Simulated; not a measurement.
# Ru16La8, a composed functional: a self-consistent calculation at fixed positions

Program: an electronic-structure code (development build), plane waves with its own PAW datasets. The cell is strained, with displaced atoms. It was generated, and needn't be a real material.

## Input

Lengths are in Å, energies in eV and positions fractional. Keys for the starting density, mixing and convergence are left out.

```yaml
crystal:
  lattice:
    - [-3.791501, 7.568728, 3.987946]
    - [3.775206, -3.660544, 7.711956]
    - [4.007518, 3.892469, -0.000193]
  atoms:
    - { symbol: Ru, position: [0.311887, 0.472538, 0.086363] }
    - { symbol: Ru, position: [0.318657, 0.967447, 0.589758] }
    - { symbol: Ru, position: [0.835156, 0.235047, 0.815368] }
    - { symbol: Ru, position: [0.817866, 0.741504, 0.335187] }
    - { symbol: Ru, position: [0.063209, 0.339023, 0.954896] }
    - { symbol: Ru, position: [0.068421, 0.854287, 0.47688] }
    - { symbol: Ru, position: [0.572546, 0.601633, 0.196466] }
    - { symbol: Ru, position: [0.557497, 0.094064, 0.73196] }
    - { symbol: Ru, position: [0.307283, 0.457664, 0.591171] }
    - { symbol: Ru, position: [0.31996, 0.987829, 0.080155] }
    - { symbol: Ru, position: [0.839562, 0.227169, 0.312291] }
    - { symbol: Ru, position: [0.807236, 0.716601, 0.834621] }
    - { symbol: Ru, position: [0.299803, 0.713285, 0.354392] }
    - { symbol: Ru, position: [0.30795, 0.225266, 0.809989] }
    - { symbol: Ru, position: [0.807568, 0.976885, 0.629929] }
    - { symbol: Ru, position: [0.809137, 0.486564, 0.099217] }
    - { symbol: La, position: [0.011999, 0.011498, 0.966184] }
    - { symbol: La, position: [0.006114, 0.491725, 0.47925] }
    - { symbol: La, position: [0.498532, 0.742232, 0.721751] }
    - { symbol: La, position: [0.500495, 0.254508, 0.235634] }
    - { symbol: La, position: [0.142913, 0.19314, 0.385044] }
    - { symbol: La, position: [0.120929, 0.701817, 0.89219] }
    - { symbol: La, position: [0.637427, 0.929495, 0.15034] }
    - { symbol: La, position: [0.626129, 0.444559, 0.673495] }
kpoints:
  mp_grid: { grid: [2, 2, 4], shift: [0.5, 0.0, 0.0] }
magnetization:
  spin_polarized: false
scf:
  occupations: { method: gaussian, width: 0.055 }
  lower_state_search: "off"
hamiltonian:
  pseudopotentials: { kind: paw }
  xc: { exchange: r2scan, correlation: pbe }
basis:
  ecutwfc: 500
```

## Result

- Free energy: -144353.3434 eV per cell, -6014.7226 eV per atom (its zero depends on the PAW datasets)
- Energy extrapolated to zero smearing: -144353.3244 eV per cell
- Valence electrons: 344
- k-points at the start of the run: 8
- Spin: not polarised

Electrons near each atom are the smooth valence density's integral over a sphere (radii in Å: Ru 1.40, La 1.40). The spheres may overlap, only waves up to 11 Å⁻¹ are summed, and the values aren't ionic charges.

| Atom | Electrons |
|---|---|
| Ru 1 | 15.17 |
| Ru 2 | 15.21 |
| Ru 3 | 15.20 |
| Ru 4 | 15.15 |
| Ru 5 | 15.33 |
| Ru 6 | 15.20 |
| Ru 7 | 15.23 |
| Ru 8 | 15.15 |
| Ru 9 | 15.26 |
| Ru 10 | 15.19 |
| Ru 11 | 15.16 |
| Ru 12 | 15.27 |
| Ru 13 | 15.15 |
| Ru 14 | 15.32 |
| Ru 15 | 15.20 |
| Ru 16 | 15.21 |
| La 17 | 8.43 |
| La 18 | 8.39 |
| La 19 | 8.37 |
| La 20 | 8.34 |
| La 21 | 8.45 |
| La 22 | 8.39 |
| La 23 | 8.40 |
| La 24 | 8.35 |

Long-wave Fourier components of the smooth valence density, as its integral over the cell times exp(-iG·r), in electrons:

| h k l | d, Å | Re | Im |
|---|---|---|---|
| 0 1 0 | 9.242 | -0.20 | -2.21 |
| 1 0 0 | 8.915 | 4.23 | -3.42 |
| 1 -1 0 | 6.914 | 7.33 | 2.35 |
| 1 1 0 | 6.013 | -6.76 | -5.37 |
| 0 0 1 | 5.367 | 2.22 | 8.13 |
| 1 0 1 | 5.292 | -0.28 | 6.89 |
| 0 1 1 | 4.755 | 1.32 | 3.20 |
| 1 -1 1 | 4.650 | 2.68 | -0.42 |
| 0 2 0 | 4.621 | -2.21 | 2.02 |
| 1 1 1 | 4.537 | -47.8 | -41.7 |
| 0 1 -1 | 4.535 | -40.3 | -46.1 |
| 2 0 0 | 4.458 | -43.8 | 44.6 |
| 1 -2 0 | 4.357 | -45.3 | -44.7 |
| 2 -1 0 | 4.253 | -4.27 | 8.29 |

This state isn't known to be the ground state.
